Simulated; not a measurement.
# Sc2H4Cr, PBE: a self-consistent calculation at fixed positions

Program: an electronic-structure code (development build), plane waves with its own PAW datasets. The cell is a crystal's, with a point defect. It was generated, and needn't be a real material.

## Input

Lengths are in Å, energies in eV and positions fractional. Keys for the starting density, mixing and convergence are left out.

```yaml
crystal:
  lattice:
    - [-2.490908, -0.014939, 2.491]
    - [2.485011, -0.03078, 2.485102]
    - [-0.01584, 4.99739, -0.045719]
  atoms:
    - { symbol: Sc, position: [0.029068, 0.02099, 0.974415] }
    - { symbol: Sc, position: [0.440174, 0.434357, 0.481639] }
    - { symbol: H, position: [0.999079, 0.458667, 0.234879] }
    - { symbol: H, position: [0.465686, 0.918431, 0.718291] }
    - { symbol: H, position: [0.911825, 0.550821, 0.757949] }
    - { symbol: H, position: [0.510292, 0.026491, 0.212794] }
    - { symbol: Cr, position: [0.50008, 0.516004, 0.94902] }
kpoints:
  mp_grid: { grid: [5, 5, 4], shift: [0.0, 0.5, 0.5] }
magnetization:
  spin_polarized: false
scf:
  occupations: { method: fermi_dirac }
  lower_state_search: "off"
hamiltonian:
  pseudopotentials: { kind: paw }
  xc: pbe
basis:
  ecutwfc: 420
```

## Result

- Free energy: -7711.9732 eV per cell, -1101.7105 eV per atom (its zero depends on the PAW datasets)
- Energy extrapolated to zero smearing: -7711.9051 eV per cell
- Valence electrons: 40
- k-points at the start of the run: 50
- Spin: not polarised

Electrons near each atom are the smooth valence density's integral over a sphere (radii in Å: Sc 1.40, H 0.66, Cr 1.40). The spheres may overlap, only waves up to 11 Å⁻¹ are summed, and the values aren't ionic charges.

| Atom | Electrons |
|---|---|
| Sc 1 | 10.20 |
| Sc 2 | 9.90 |
| H 3 | 0.67 |
| H 4 | 0.69 |
| H 5 | 0.70 |
| H 6 | 0.68 |
| Cr 7 | 14.02 |

Long-wave Fourier components of the smooth valence density, as its integral over the cell times exp(-iG·r), in electrons:

| h k l | d, Å | Re | Im |
|---|---|---|---|
| 0 0 1 | 4.997 | 11.5 | 4.20 |
| 1 0 0 | 3.523 | -10.1 | -3.73 |
| 0 1 0 | 3.514 | -9.85 | -2.55 |
| 0 1 -1 | 2.898 | 4.21 | 3.79 |
| 1 0 -1 | 2.891 | 3.28 | 2.61 |
| 1 0 1 | 2.868 | 2.74 | -0.23 |
| 0 1 1 | 2.851 | 1.58 | 1.04 |
| 0 0 2 | 2.498 | 14.6 | 7.40 |
| 1 -1 0 | 2.488 | 16.9 | 0.16 |
| 1 1 0 | 2.488 | 15.0 | 0.78 |
| 1 1 -1 | 2.244 | 6.71 | -8.32 |
| 1 -1 1 | 2.233 | 7.01 | 3.34 |
| 1 -1 -1 | 2.221 | 6.70 | -2.16 |
| 1 1 1 | 2.211 | 9.19 | -2.58 |

This state isn't known to be the ground state.
